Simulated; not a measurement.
# Fe2K2Se4, r2SCAN: a self-consistent calculation at fixed positions

Program: an electronic-structure code (development build), plane waves with its own PAW datasets. The cell is a known structure type with other elements put in, then strained and with its atoms displaced. It was generated, and needn't be a real material.

## Input

Lengths are in Å, energies in eV and positions fractional. Keys for the starting density, mixing and convergence are left out.

```yaml
crystal:
  lattice:
    - [3.724013, 5.939707, -7.0e-05]
    - [3.730137, -5.943549, 0.004494]
    - [2.257312, 0.000851, -5.249745]
  atoms:
    - { symbol: Fe, position: [0.016541, 0.009059, 0.728703] }
    - { symbol: Fe, position: [0.026444, 0.014635, 0.25252] }
    - { symbol: K, position: [0.342147, 0.658886, 0.73067] }
    - { symbol: K, position: [0.611209, 0.323096, 0.274581] }
    - { symbol: Se, position: [0.312956, 0.088767, 0.902001] }
    - { symbol: Se, position: [0.93419, 0.6992, 0.614301] }
    - { symbol: Se, position: [0.697122, 0.917735, 0.138235] }
    - { symbol: Se, position: [0.104415, 0.305325, 0.369382] }
kpoints:
  mp_grid: { grid: [3, 3, 4], shift: [0.0, 0.0, 0.0] }
magnetization:
  spin_polarized: false
scf:
  occupations: { method: fermi_dirac, width: 0.0145 }
  lower_state_search: "off"
hamiltonian:
  pseudopotentials: { kind: paw }
  xc: r2scan
basis:
  ecutwfc: 500
```

## Result

- Free energy: -33972.7300 eV per cell, -4246.5913 eV per atom (its zero depends on the PAW datasets)
- Energy extrapolated to zero smearing: -33972.7251 eV per cell
- Valence electrons: 114
- k-points at the start of the run: 19
- Spin: not polarised

Electrons near each atom are the smooth valence density's integral over a sphere (radii in Å: Fe 1.40, K 1.40, Se 1.40). The spheres may overlap, only waves up to 11 Å⁻¹ are summed, and the values aren't ionic charges.

| Atom | Electrons |
|---|---|
| Fe 1 | 15.70 |
| Fe 2 | 15.96 |
| K 3 | 7.81 |
| K 4 | 7.81 |
| Se 5 | 15.07 |
| Se 6 | 15.07 |
| Se 7 | 14.98 |
| Se 8 | 15.19 |

Long-wave Fourier components of the smooth valence density, as the integral over the cell of the density times exp(-iG·r), in electrons:

| h k l | d, Å | Re | Im |
|---|---|---|---|
| 1 -1 0 | 5.942 | 34.8 | -2.85 |
| 0 1 0 | 5.938 | 36.9 | -2.88 |
| 1 0 0 | 5.931 | 33.3 | -7.95 |
| 0 0 1 | 5.251 | -3.65 | -3.71 |
| 0 1 1 | 4.838 | 1.58 | -4.77 |
| 1 0 1 | 4.838 | -8.19 | 2.04 |
| 1 -1 1 | 3.936 | 20.2 | -4.28 |
| 1 -1 -1 | 3.933 | -23.7 | 3.24 |
| 1 1 1 | 3.589 | -3.65 | 1.11 |
| 1 -2 0 | 3.431 | 27.4 | 3.04 |
| 2 -1 0 | 3.427 | 26.0 | -4.94 |
| 1 1 0 | 3.425 | -1.65 | 0.52 |
| 0 1 -1 | 3.399 | 36.6 | 0.29 |
| 1 0 -1 | 3.397 | -35.2 | -1.89 |

This state isn't known to be the ground state. Spin polarisation was switched off, and a magnetic state may lie much lower.
